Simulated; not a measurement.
# Ba, BLYP: a self-consistent calculation at fixed positions

Program: an electronic-structure code (development build), plane waves with its own PAW datasets. The system is an isolated atom, molecule or cluster in a periodic box.

## Input

Lengths are in Å, energies in eV and positions fractional. Keys for the starting density, mixing and convergence are left out.

```yaml
crystal:
  lattice:
    - [11.059665, 0.0, 0.0]
    - [0.0, 8.367843, 0.0]
    - [0.0, 0.0, 8.909756]
  atoms:
    - { symbol: Ba, position: [0.94554, 0.371546, 0.603631] }
kpoints:
  mp_grid: { grid: [1, 1, 1], shift: [0.0, 0.0, 0.0] }
magnetization:
  spin_polarized: false
scf:
  occupations: { method: fermi_dirac }
  lower_state_search: "off"
hamiltonian:
  pseudopotentials: { kind: paw }
  xc: blyp
basis:
  ecutwfc: 420
```

## Result

- Free energy: -5967.3501 eV per cell, -5967.3501 eV per atom (its zero depends on the PAW datasets)
- Energy extrapolated to zero smearing: -5967.3446 eV per cell
- Valence electrons: 10
- k-points at the start of the run: 1
- Spin: not polarised

Electrons near each atom are the smooth valence density's integral over a sphere (radii in Å: Ba 1.40). The spheres may overlap, only waves up to 11 Å⁻¹ are summed, and the values aren't ionic charges.

| Atom | Electrons |
|---|---|
| Ba 1 | 7.18 |

Long-wave Fourier components of the smooth valence density, as its integral over the cell times exp(-iG·r), in electrons:

| h k l | d, Å | Re | Im |
|---|---|---|---|
| 1 0 0 | 11.060 | 8.38 | 2.99 |
| 0 0 1 | 8.910 | -6.63 | 5.05 |
| 0 1 0 | 8.368 | -5.61 | -5.86 |
| 1 0 1 | 6.938 | -7.20 | 2.30 |
| 1 0 -1 | 6.938 | -4.13 | -6.34 |
| 1 1 0 | 6.673 | -3.02 | -6.74 |
| 1 -1 0 | 6.673 | -6.60 | 3.31 |
| 0 1 1 | 6.099 | 6.93 | 1.09 |
| 0 1 -1 | 6.099 | 0.79 | 6.97 |
| 2 0 0 | 5.530 | 5.19 | 4.24 |
| 1 1 1 | 5.341 | 5.67 | 3.09 |
| 1 1 -1 | 5.341 | -1.47 | 6.29 |
| 1 -1 1 | 5.341 | 2.84 | -5.80 |
| 1 -1 -1 | 5.341 | 6.35 | 1.20 |

This state isn't known to be the ground state.
